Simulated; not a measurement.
# SbMgCu, r2SCAN +U with spin-orbit coupling: a self-consistent calculation at fixed positions

Program: an electronic-structure code (development build), plane waves with its own PAW datasets. The cell is strained, with displaced atoms. It was generated, and needn't be a real material.

## Input

Lengths are in Å, energies in eV and positions fractional. Keys for the starting density, mixing and convergence are left out.

```yaml
crystal:
  lattice:
    - [0.038954, 3.042331, 3.164791]
    - [3.139561, 0.001457, 3.202288]
    - [3.16955, 3.109817, -0.028532]
  atoms:
    - { symbol: Sb, position: [0.999323, 0.939634, 0.009849] }
    - { symbol: Mg, position: [0.579218, 0.529726, 0.461258] }
    - { symbol: Cu, position: [0.262352, 0.260939, 0.230576] }
kpoints:
  mp_grid: { grid: [5, 5, 5], shift: [0.0, 0.5, 0.0] }
magnetization:
  noncollinear: true
  spin_orbit: true
scf:
  occupations: { method: fermi_dirac }
hamiltonian:
  pseudopotentials: { kind: paw_fr }
  xc: r2scan
  hubbard:
    projectors: all-electron-ortho-atomic
    sites: [{ species: Cu, l: d, u_eff: 6.23 }]
basis:
  ecutwfc: 500
```

## Result

- Free energy: -15044.2303 eV per cell, -5014.7434 eV per atom (its zero depends on the PAW datasets)
- Energy extrapolated to zero smearing: -15044.2249 eV per cell
- Valence electrons: 44
- k-points at the start of the run: 63
- Spin: spinor wavefunctions, with every site's spin moment under 0.01 μB

Electrons near each atom are the smooth valence density's integral over a sphere (radii in Å: Sb 1.40, Mg 1.40, Cu 1.40). The spheres may overlap, only waves up to 11 Å⁻¹ are summed, and the values aren't ionic charges.

| Atom | Electrons |
|---|---|
| Sb 1 | 13.28 |
| Mg 2 | 8.96 |
| Cu 3 | 18.75 |

Eigenvalues of the Hubbard occupation matrices (spin and orbital together):

- Cu 3 3d: 0.98 0.98 0.98 0.98 0.99 0.99 0.99 0.99 0.99 0.99

Long-wave Fourier components of the smooth valence density, as the integral over the cell of the density times exp(-iG·r), in electrons:

| h k l | d, Å | Re | Im |
|---|---|---|---|
| 0 0 1 | 3.669 | 4.85 | -18.2 |
| 1 1 1 | 3.625 | 3.23 | 22.3 |
| 0 1 0 | 3.621 | 1.00 | -10.5 |
| 1 0 0 | 3.564 | 2.34 | -12.0 |
| 1 1 0 | 3.197 | -0.63 | 1.07 |
| 0 1 1 | 3.135 | 1.03 | 2.49 |
| 1 0 1 | 3.074 | 1.17 | -3.00 |
| 1 2 1 | 2.242 | 22.4 | -0.55 |
| 0 1 -1 | 2.240 | 23.7 | -2.12 |
| 1 0 -1 | 2.235 | 23.2 | -6.16 |
| 1 1 2 | 2.220 | 24.6 | 1.67 |
| 2 1 1 | 2.193 | 21.8 | -4.10 |
| 1 -1 0 | 2.171 | 23.8 | -4.26 |
| 1 1 -1 | 1.931 | -1.31 | -3.77 |

This state isn't known to be the ground state.
